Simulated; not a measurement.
# CoSc3C4, PBE: a self-consistent calculation at fixed positions

Program: an electronic-structure code (development build), plane waves with its own PAW datasets. The cell is strained, with displaced atoms. It was generated, and needn't be a real material.

## Input

Lengths are in Å, energies in eV and positions fractional. Keys for the starting density, mixing and convergence are left out.

```yaml
crystal:
  lattice:
    - [-0.042436, 4.400784, -0.018193]
    - [3.408315, -0.032945, -0.012819]
    - [1.70558, 2.208865, -6.009089]
  atoms:
    - { symbol: Co, position: [0.989898, 0.488903, 0.009716] }
    - { symbol: Sc, position: [0.499302, 0.001447, 0.99634] }
    - { symbol: Sc, position: [0.830858, 0.818704, 0.36734] }
    - { symbol: Sc, position: [0.191574, 0.192298, 0.628352] }
    - { symbol: C, position: [0.450501, 0.621568, 0.751109] }
    - { symbol: C, position: [0.79318, 0.617442, 0.74502] }
    - { symbol: C, position: [0.534655, 0.377138, 0.248741] }
    - { symbol: C, position: [0.212982, 0.380753, 0.247997] }
kpoints:
  mp_grid: { grid: [5, 6, 3], shift: [0.5, 0.5, 0.0] }
magnetization:
  spin_polarized: false
scf:
  occupations: { method: fermi_dirac }
  lower_state_search: "off"
hamiltonian:
  pseudopotentials: { kind: paw }
  xc: pbe
basis:
  ecutwfc: 420
```

## Result

- Free energy: -12540.9132 eV per cell, -1567.6141 eV per atom (its zero depends on the PAW datasets)
- Energy extrapolated to zero smearing: -12540.8585 eV per cell
- Valence electrons: 66
- k-points at the start of the run: 45
- Spin: not polarised

Electrons near each atom are the smooth valence density's integral over a sphere (radii in Å: Co 1.39, Sc 1.40, C 1.06). The spheres may overlap, only waves up to 11 Å⁻¹ are summed, and the values aren't ionic charges.

| Atom | Electrons |
|---|---|
| Co 1 | 17.18 |
| Sc 2 | 9.98 |
| Sc 3 | 9.85 |
| Sc 4 | 9.86 |
| C 5 | 4.04 |
| C 6 | 4.02 |
| C 7 | 4.15 |
| C 8 | 4.19 |

Long-wave Fourier components of the smooth valence density, as its integral over the cell times exp(-iG·r), in electrons:

| h k l | d, Å | Re | Im |
|---|---|---|---|
| 0 0 1 | 5.993 | 12.2 | -0.89 |
| 1 0 1 | 4.142 | 8.09 | -0.47 |
| 1 0 0 | 4.119 | 8.88 | 0.10 |
| 0 1 1 | 3.284 | -7.74 | -0.23 |
| 0 1 0 | 3.271 | -8.48 | -1.23 |
| 0 0 2 | 2.997 | 8.60 | -1.51 |
| 1 0 2 | 2.970 | -2.15 | -0.37 |
| 1 0 -1 | 2.946 | -2.57 | 2.45 |
| 1 -1 0 | 2.720 | -1.94 | -0.36 |
| 1 1 1 | 2.669 | -1.77 | -1.87 |
| 0 1 2 | 2.603 | -10.6 | 1.08 |
| 0 1 -1 | 2.583 | -10.7 | -1.24 |
| 1 -1 -1 | 2.478 | -23.5 | 0.09 |
| 1 -1 1 | 2.476 | -24.0 | 0.55 |

This state isn't known to be the ground state.
